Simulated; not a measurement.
# Zn2Te2N4H8, PBE: a self-consistent calculation at fixed positions

Program: an electronic-structure code (development build), plane waves with its own PAW datasets. The cell is a slab in vacuum. It was generated, and needn't be a real material.

## Input

Lengths are in Å, energies in eV and positions fractional. Keys for the starting density, mixing and convergence are left out.

```yaml
crystal:
  lattice:
    - [4.167576, 0.0, 0.0]
    - [0.006985, 6.859606, 0.0]
    - [0.0, 0.0, 21.82078942]
  atoms:
    - { symbol: Zn, position: [0.701093, 0.961585, 0.42400666] }
    - { symbol: Zn, position: [0.178484, 0.455387, 0.39102641] }
    - { symbol: Te, position: [0.703595, 0.334738, 0.4494039] }
    - { symbol: Te, position: [0.181553, 0.828337, 0.36772867] }
    - { symbol: "N", position: [0.693015, 0.838356, 0.50802427] }
    - { symbol: "N", position: [0.94074, 0.350897, 0.62946074] }
    - { symbol: H, position: [0.682609, 0.686918, 0.50738007] }
    - { symbol: H, position: [0.965446, 0.199327, 0.63227133] }
    - { symbol: H, position: [0.905009, 0.871248, 0.5305278] }
    - { symbol: H, position: [0.739993, 0.379653, 0.60733581] }
    - { symbol: "N", position: [0.441807, 0.901252, 0.5481141] }
    - { symbol: "N", position: [0.190017, 0.409814, 0.59050865] }
    - { symbol: H, position: [0.446281, 0.05317, 0.54327156] }
    - { symbol: H, position: [0.199099, 0.542881, 0.59676169] }
    - { symbol: H, position: [0.563614, 0.892108, 0.58787989] }
    - { symbol: H, position: [0.078765, 0.392922, 0.55368333] }
kpoints:
  mp_grid: { grid: [4, 3, 1], shift: [0.5, 0.5, 0.0] }
magnetization:
  spin_polarized: false
scf:
  occupations: { method: fermi_dirac }
hamiltonian:
  pseudopotentials: { kind: paw }
  xc: pbe
basis:
  ecutwfc: 420
efield:
  axis: 3
  dipole_correction: true
```

## Result

- Free energy: -22261.6847 eV per cell, -1391.3553 eV per atom (its zero depends on the PAW datasets)
- Energy extrapolated to zero smearing: -22261.6846 eV per cell
- Valence electrons: 84
- k-points at the start of the run: 6
- Spin: not polarised

Electrons near each atom are the smooth valence density's integral over a sphere (radii in Å: Zn 1.40, Te 1.40, N 1.02, H 0.66). The spheres may overlap, only waves up to 11 Å⁻¹ are summed, and the values aren't ionic charges.

| Atom | Electrons |
|---|---|
| Zn 1 | 11.48 |
| Zn 2 | 11.19 |
| Te 3 | 14.25 |
| Te 4 | 14.22 |
| N 5 | 5.53 |
| N 6 | 5.57 |
| H 7 | 0.93 |
| H 8 | 0.93 |
| H 9 | 0.94 |
| H 10 | 1.04 |
| N 11 | 5.48 |
| N 12 | 5.75 |
| H 13 | 0.92 |
| H 14 | 1.18 |
| H 15 | 1.01 |
| H 16 | 1.16 |

Long-wave Fourier components of the smooth valence density, as its integral over the cell times exp(-iG·r), in electrons:

| h k l | d, Å | Re | Im |
|---|---|---|---|
| 0 0 1 | 21.821 | -69.6 | -18.4 |
| 0 0 2 | 10.910 | 34.6 | 27.5 |
| 0 0 3 | 7.274 | 2.20 | -24.3 |
| 0 1 0 | 6.860 | -1.07 | 0.15 |
| 0 1 1 | 6.544 | 8.86 | -3.09 |
| 0 1 -1 | 6.544 | -8.33 | 5.41 |
| 0 1 2 | 5.807 | -7.27 | 1.49 |
| 0 1 -2 | 5.807 | 11.2 | -8.71 |
| 0 0 4 | 5.455 | -24.4 | 13.0 |
| 0 1 3 | 4.990 | -4.55 | 2.25 |
| 0 1 -3 | 4.990 | -5.07 | 6.06 |
| 0 0 5 | 4.364 | 26.9 | -1.14 |
| 0 1 4 | 4.270 | 19.5 | -4.14 |
| 0 1 -4 | 4.270 | -5.69 | 1.81 |

This state isn't known to be the ground state.
